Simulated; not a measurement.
# Mn6Si2, a composed functional: a self-consistent calculation at fixed positions

Program: an electronic-structure code (development build), plane waves with its own PAW datasets. The cell is a known structure type with other elements put in, at an estimated volume. It was generated, and needn't be a real material.

## Input

Lengths are in Å, energies in eV and positions fractional. Keys for the starting density, mixing and convergence are left out.

```yaml
crystal:
  lattice:
    - [4.692428, 0.0, 0.0]
    - [0.0, 4.692428, 0.0]
    - [0.0, 0.0, 4.692428]
  atoms:
    - { symbol: Mn, position: [0.25, 0.0, 0.5] }
    - { symbol: Mn, position: [0.5, 0.75, 0.0] }
    - { symbol: Mn, position: [0.75, 0.0, 0.5] }
    - { symbol: Mn, position: [0.5, 0.25, 0.0] }
    - { symbol: Mn, position: [0.0, 0.5, 0.75] }
    - { symbol: Mn, position: [0.0, 0.5, 0.25] }
    - { symbol: Si, position: [0.0, 0.0, 0.0] }
    - { symbol: Si, position: [0.5, 0.5, 0.5] }
kpoints:
  mp_grid: { grid: [2, 2, 2], shift: [0, 0, 0] }
magnetization:
  spin_polarized: false
scf:
  occupations: { method: fermi_dirac }
hamiltonian:
  pseudopotentials: { kind: paw }
  xc:
    exchange: pbe
    correlation: pbe
    exx: [{ coeff: 0.161, omega: 0.923 }, { coeff: 0.061 }]
basis:
  ecutwfc: 420
```

## Result

The hybrid ran on the mesh above. Its free energy and density were then corrected to a 4×4×4 mesh, by adding the change that a PBE run showed between the two meshes.

- Free energy: -24656.8527 eV per cell, -3082.1066 eV per atom (its zero depends on the PAW datasets)
- Valence electrons: 98
- k-points at the start of the run: 4
- Spin: not polarised

Electrons near each atom are the smooth valence density's integral over a sphere (radii in Å: Mn 1.40, Si 1.40). The spheres may overlap, only waves up to 11 Å⁻¹ are summed, and the values aren't ionic charges.

| Atom | Electrons |
|---|---|
| Mn 1 | 14.73 |
| Mn 2 | 14.73 |
| Mn 3 | 14.73 |
| Mn 4 | 14.73 |
| Mn 5 | 14.73 |
| Mn 6 | 14.73 |
| Si 7 | 3.57 |
| Si 8 | 3.57 |

Long-wave Fourier components of the smooth valence density, as the integral over the cell of the density times exp(-iG·r), in electrons:

| h k l | d, Å | Re | Im |
|---|---|---|---|
| 0 1 1 | 3.318 | -19.3 | 0.00 |
| 0 1 -1 | 3.318 | -19.3 | 0.00 |
| 1 0 1 | 3.318 | -19.3 | 0.00 |
| 1 0 -1 | 3.318 | -19.3 | 0.00 |
| 1 1 0 | 3.318 | -19.3 | 0.00 |
| 1 -1 0 | 3.318 | -19.3 | 0.00 |
| 0 0 2 | 2.346 | 18.0 | 0.00 |
| 0 2 0 | 2.346 | 18.0 | 0.00 |
| 2 0 0 | 2.346 | 18.0 | 0.00 |
| 0 1 2 | 2.099 | 31.2 | 0.00 |
| 0 1 -2 | 2.099 | 31.2 | 0.00 |
| 0 2 1 | 2.099 | -31.2 | 0.00 |
| 0 2 -1 | 2.099 | -31.2 | 0.00 |
| 1 0 2 | 2.099 | -31.2 | 0.00 |

This state isn't known to be the ground state. Spin polarisation was switched off, and a magnetic state may lie much lower.
